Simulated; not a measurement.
# CrYSr2O6, PBE +U: a self-consistent calculation at fixed positions

Program: an electronic-structure code (development build), plane waves with its own PAW datasets. The cell is a known structure type with other elements put in, at an estimated volume. It was generated, and needn't be a real material.

## Input

Lengths are in Å, energies in eV and positions fractional. Keys for the starting density, mixing and convergence are left out.

```yaml
crystal:
  lattice:
    - [0.0, 4.10311328, 4.10311328]
    - [4.10311328, 0.0, 4.10311328]
    - [4.10311328, 4.10311328, 0.0]
  symmetry: { detect: false, time_reversal: true }
  atoms:
    - { symbol: Cr, position: [0.0, 0.0, 0.0], spin: 1.0 }
    - { symbol: "Y", position: [0.5, 0.5, 0.5] }
    - { symbol: Sr, position: [0.25, 0.25, 0.25] }
    - { symbol: Sr, position: [0.75, 0.75, 0.75] }
    - { symbol: O, position: [0.771744874, 0.228255126, 0.228255126] }
    - { symbol: O, position: [0.228255126, 0.771744874, 0.771744874] }
    - { symbol: O, position: [0.228255126, 0.771744874, 0.228255126] }
    - { symbol: O, position: [0.771744874, 0.228255126, 0.771744874] }
    - { symbol: O, position: [0.228255126, 0.228255126, 0.771744874] }
    - { symbol: O, position: [0.771744874, 0.771744874, 0.228255126] }
kpoints:
  mp_grid: { grid: [4, 4, 4], shift: [0.0, 0.0, 0.0] }
magnetization:
  spin_polarized: true
scf:
  occupations: { method: fermi_dirac }
  lower_state_search: "off"
hamiltonian:
  pseudopotentials: { kind: paw }
  xc: pbe
  hubbard:
    projectors: all-electron-ortho-atomic
    sites: [{ l: d, u_eff: 1.6, site: 0 }]
basis:
  ecutwfc: 420
```

## Result

- Free energy: -17729.3593 eV per cell, -1772.9359 eV per atom (its zero depends on the PAW datasets)
- Energy extrapolated to zero smearing: -17729.3120 eV per cell
- Valence electrons: 81
- k-points at the start of the run: 36
- Spin: collinear
- Total spin moment of the cell: about 1.0 μB

Electrons near each atom are the smooth valence density's integral over a sphere (radii in Å: Cr 1.40, Y 1.40, Sr 1.40, O 0.95). The spheres may overlap, only waves up to 11 Å⁻¹ are summed, and the values aren't ionic charges. The spin moments are the program's own, from other spheres that don't overlap.

| Atom | Electrons | Spin moment, μB |
|---|---|---|
| Cr 1 | 15.03 | 1.02 |
| Y 2 | 9.21 | 0.01 |
| Sr 3 | 7.96 | 0.00 |
| Sr 4 | 7.96 | 0.00 |
| O 5 | 5.68 | -0.04 |
| O 6 | 5.68 | -0.04 |
| O 7 | 5.68 | -0.04 |
| O 8 | 5.68 | -0.04 |
| O 9 | 5.68 | -0.04 |
| O 10 | 5.68 | -0.04 |

Eigenvalues of the Hubbard occupation matrices (spin up; spin down):

- Cr 1 3d: 0.45 0.45 0.53 0.53 0.80; 0.23 0.26 0.26 0.41 0.41

Long-wave Fourier components of the smooth valence density, as its integral over the cell times exp(-iG·r), in electrons:

| h k l | d, Å | Re | Im |
|---|---|---|---|
| 0 0 1 | 4.738 | 8.10 | 0.00 |
| 0 1 0 | 4.738 | 8.10 | 0.00 |
| 1 0 0 | 4.738 | 8.10 | 0.00 |
| 1 1 1 | 4.738 | 8.10 | 0.00 |
| 0 1 1 | 4.103 | 16.3 | 0.00 |
| 1 0 1 | 4.103 | 16.3 | 0.00 |
| 1 1 0 | 4.103 | 16.3 | 0.00 |
| 0 1 -1 | 2.901 | 14.6 | 0.00 |
| 1 0 -1 | 2.901 | 14.6 | 0.00 |
| 1 1 2 | 2.901 | 14.6 | 0.00 |
| 1 2 1 | 2.901 | 14.7 | 0.00 |
| 1 -1 0 | 2.901 | 14.7 | 0.00 |
| 2 1 1 | 2.901 | 14.7 | 0.00 |
| 0 1 2 | 2.474 | 2.78 | 0.00 |

This state isn't known to be the ground state.
